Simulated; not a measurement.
# Pb3Na, a composed functional: a self-consistent calculation at fixed positions

Program: an electronic-structure code (development build), plane waves with its own PAW datasets. The cell is a crystal's, with a point defect. It was generated, and needn't be a real material.

## Input

Lengths are in Å, energies in eV and positions fractional. Keys for the starting density, mixing and convergence are left out.

```yaml
crystal:
  lattice:
    - [4.801351, -0.019311, 0.031739]
    - [-0.019311, 4.865993, 0.020314]
    - [0.031739, 0.020314, 4.813685]
  atoms:
    - { symbol: Pb, position: [0.938436, 0.990228, 0.992985] }
    - { symbol: Pb, position: [0.009947, 0.512374, 0.531571] }
    - { symbol: Na, position: [0.453642, 0.931592, 0.527725] }
    - { symbol: Pb, position: [0.49701, 0.528032, 0.006474] }
kpoints:
  mp_grid: { grid: [2, 2, 2], shift: [0, 0, 0] }
magnetization:
  spin_polarized: false
scf:
  occupations: { method: fermi_dirac, width: 0.1353 }
hamiltonian:
  pseudopotentials: { kind: paw }
  xc:
    exchange: pbe
    correlation: pbe
    exx: { coeff: 0.47, omega: 0.137 }
basis:
  ecutwfc: 420
```

## Result

The hybrid ran on the mesh above. Its free energy and density were then corrected to a 4×4×4 mesh, by adding the change that a PBE run showed between the two meshes.

- Free energy: -37226.4934 eV per cell, -9306.6234 eV per atom (its zero depends on the PAW datasets)
- Valence electrons: 51
- k-points at the start of the run: 8
- Spin: not polarised

Electrons near each atom are the smooth valence density's integral over a sphere (radii in Å: Pb 1.40, Na 1.40). The spheres may overlap, only waves up to 11 Å⁻¹ are summed, and the values aren't ionic charges.

| Atom | Electrons |
|---|---|
| Pb 1 | 12.01 |
| Pb 2 | 11.99 |
| Na 3 | 8.33 |
| Pb 4 | 12.00 |

Long-wave Fourier components of the smooth valence density, as the integral over the cell of the density times exp(-iG·r), in electrons:

| h k l | d, Å | Re | Im |
|---|---|---|---|
| 0 1 0 | 4.866 | -3.48 | 6.64 |
| 0 0 1 | 4.813 | 3.29 | 3.51 |
| 1 0 0 | 4.801 | 2.51 | 0.94 |
| 0 1 1 | 3.437 | 1.58 | -1.35 |
| 1 -1 0 | 3.431 | 1.01 | 5.22 |
| 1 0 1 | 3.422 | -2.04 | 6.70 |
| 0 1 -1 | 3.408 | 2.73 | -1.67 |
| 1 1 0 | 3.404 | 2.39 | -1.06 |
| 1 0 -1 | 3.377 | -2.62 | 4.31 |
| 1 1 1 | 2.799 | 24.9 | 2.94 |
| 1 -1 1 | 2.799 | 26.2 | 0.28 |
| 1 -1 -1 | 2.789 | 26.5 | 5.21 |
| 1 1 -1 | 2.759 | 23.8 | 7.28 |
| 0 2 0 | 2.433 | 20.8 | 2.43 |

This state isn't known to be the ground state.
